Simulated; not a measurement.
# Te4Se2La2, r2SCAN: a self-consistent calculation at fixed positions

Program: an electronic-structure code (development build), plane waves with its own PAW datasets. The cell is strained, with displaced atoms. It was generated, and needn't be a real material.

## Input

Lengths are in Å, energies in eV and positions fractional. Keys for the starting density, mixing and convergence are left out.

```yaml
crystal:
  lattice:
    - [4.326764, -0.047225, 0.013369]
    - [2.303013, -12.831705, 0.089639]
    - [-0.013406, 0.028134, -4.32603]
  atoms:
    - { symbol: Te, position: [0.904651, 0.160431, 0.770234] }
    - { symbol: Te, position: [0.042319, 0.85946, 0.254823] }
    - { symbol: Te, position: [0.55319, 0.856204, 0.740799] }
    - { symbol: Te, position: [0.397552, 0.12703, 0.162781] }
    - { symbol: Se, position: [0.271005, 0.413952, 0.735689] }
    - { symbol: Se, position: [0.752663, 0.581857, 0.242571] }
    - { symbol: La, position: [0.221612, 0.645328, 0.761308] }
    - { symbol: La, position: [0.785615, 0.336478, 0.245493] }
kpoints:
  mp_grid: { grid: [4, 2, 4], shift: [0.0, 0.0, 0.0] }
magnetization:
  spin_polarized: false
scf:
  occupations: { method: fermi_dirac }
  lower_state_search: "off"
hamiltonian:
  pseudopotentials: { kind: paw }
  xc: r2scan
basis:
  ecutwfc: 500
```

## Result

- Free energy: -51475.1784 eV per cell, -6434.3973 eV per atom (its zero depends on the PAW datasets)
- Energy extrapolated to zero smearing: -51475.1436 eV per cell
- Valence electrons: 118
- k-points at the start of the run: 20
- Spin: not polarised

Electrons near each atom are the smooth valence density's integral over a sphere (radii in Å: Te 1.40, Se 1.40, La 1.40). The spheres may overlap, only waves up to 11 Å⁻¹ are summed, and the values aren't ionic charges.

| Atom | Electrons |
|---|---|
| Te 1 | 14.21 |
| Te 2 | 14.06 |
| Te 3 | 14.07 |
| Te 4 | 14.12 |
| Se 5 | 15.09 |
| Se 6 | 15.09 |
| La 7 | 8.10 |
| La 8 | 8.15 |

Long-wave Fourier components of the smooth valence density, as the integral over the cell of the density times exp(-iG·r), in electrons:

| h k l | d, Å | Re | Im |
|---|---|---|---|
| 0 1 0 | 12.805 | -0.24 | -1.06 |
| 0 2 0 | 6.402 | -3.91 | 0.44 |
| 0 0 1 | 4.326 | 6.79 | 1.58 |
| 1 1 0 | 4.281 | -4.30 | -1.47 |
| 0 3 0 | 4.268 | -29.5 | 3.23 |
| 1 0 0 | 4.250 | 1.51 | 0.44 |
| 0 1 -1 | 4.114 | -1.13 | -4.01 |
| 0 1 1 | 4.082 | 10.1 | -6.62 |
| 1 2 0 | 3.893 | 4.98 | -4.02 |
| 1 -1 0 | 3.825 | 2.68 | 0.08 |
| 0 2 -1 | 3.606 | 10.1 | -5.21 |
| 0 2 1 | 3.563 | -12.0 | -13.6 |
| 1 3 0 | 3.341 | -25.5 | 4.75 |
| 1 -2 0 | 3.270 | -14.6 | -2.32 |

This state isn't known to be the ground state.
